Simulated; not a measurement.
# B4F12, a composed functional: a self-consistent calculation at fixed positions

Program: an electronic-structure code (development build), plane waves with its own PAW datasets. The cell is a known structure type with other elements put in, then strained and with its atoms displaced. It was generated, and needn't be a real material.

## Input

Lengths are in Å, energies in eV and positions fractional. Keys for the starting density, mixing and convergence are left out.

```yaml
crystal:
  lattice:
    - [5.69271, 0.017995, 0.031374]
    - [0.019394, 5.956512, -0.022054]
    - [0.021629, -0.014107, 3.949519]
  atoms:
    - { symbol: B, position: [0.374915, 0.230845, 0.114489] }
    - { symbol: B, position: [0.149765, 0.779485, 0.592176] }
    - { symbol: B, position: [0.870453, 0.252782, 0.485019] }
    - { symbol: B, position: [0.612045, 0.750874, 0.922054] }
    - { symbol: F, position: [0.515203, 0.238924, 0.575343] }
    - { symbol: F, position: [0.985822, 0.733922, 0.022142] }
    - { symbol: F, position: [0.01521, 0.253484, 0.914383] }
    - { symbol: F, position: [0.474531, 0.740119, 0.462012] }
    - { symbol: F, position: [0.178946, 0.065993, 0.392948] }
    - { symbol: F, position: [0.355846, 0.928483, 0.905374] }
    - { symbol: F, position: [0.662163, 0.444017, 0.088953] }
    - { symbol: F, position: [0.843515, 0.557628, 0.61546] }
    - { symbol: F, position: [0.83032, 0.91874, 0.626637] }
    - { symbol: F, position: [0.665617, 0.022575, 0.119518] }
    - { symbol: F, position: [0.402063, 0.546616, 0.919789] }
    - { symbol: F, position: [0.155118, 0.417097, 0.341737] }
kpoints:
  mp_grid: { grid: [3, 3, 5], shift: [0.5, 0.5, 0.5] }
magnetization:
  spin_polarized: false
scf:
  occupations: { method: fermi_dirac }
  lower_state_search: "off"
hamiltonian:
  pseudopotentials: { kind: paw }
  xc:
    exchange: { pbe: { weight: 1.0, kappa: 0.804, mu: 0.1627 } }
    correlation: lda
basis:
  ecutwfc: 420
```

## Result

- Free energy: -10349.9995 eV per cell, -646.8750 eV per atom (its zero depends on the PAW datasets)
- Energy extrapolated to zero smearing: -10349.9686 eV per cell
- Valence electrons: 96
- k-points at the start of the run: 23
- Spin: not polarised

Electrons near each atom are the smooth valence density's integral over a sphere (radii in Å: B 1.15, F 0.96). The spheres may overlap, only waves up to 11 Å⁻¹ are summed, and the values aren't ionic charges.

| Atom | Electrons |
|---|---|
| B 1 | 1.92 |
| B 2 | 1.88 |
| B 3 | 1.86 |
| B 4 | 2.23 |
| F 5 | 6.62 |
| F 6 | 6.61 |
| F 7 | 6.62 |
| F 8 | 6.65 |
| F 9 | 6.67 |
| F 10 | 6.71 |
| F 11 | 6.65 |
| F 12 | 6.65 |
| F 13 | 6.65 |
| F 14 | 6.66 |
| F 15 | 6.72 |
| F 16 | 6.64 |

Long-wave Fourier components of the smooth valence density, as its integral over the cell times exp(-iG·r), in electrons:

| h k l | d, Å | Re | Im |
|---|---|---|---|
| 0 1 0 | 5.956 | -0.35 | 1.13 |
| 1 0 0 | 5.692 | -3.08 | 1.46 |
| 1 1 0 | 4.129 | -3.42 | -3.56 |
| 1 -1 0 | 4.102 | 2.14 | 0.26 |
| 0 0 1 | 3.949 | 2.68 | 2.47 |
| 0 1 -1 | 3.303 | 2.59 | 1.29 |
| 0 1 1 | 3.280 | -7.50 | 2.19 |
| 1 0 1 | 3.262 | -5.06 | 1.55 |
| 1 0 -1 | 3.228 | 3.31 | 0.58 |
| 0 2 0 | 2.978 | 5.65 | 2.88 |
| 1 -1 1 | 2.864 | -1.55 | 1.40 |
| 1 1 1 | 2.858 | 7.12 | 2.65 |
| 1 1 -1 | 2.850 | 5.48 | -1.56 |
| 2 0 0 | 2.846 | 5.94 | 1.78 |

This state isn't known to be the ground state.
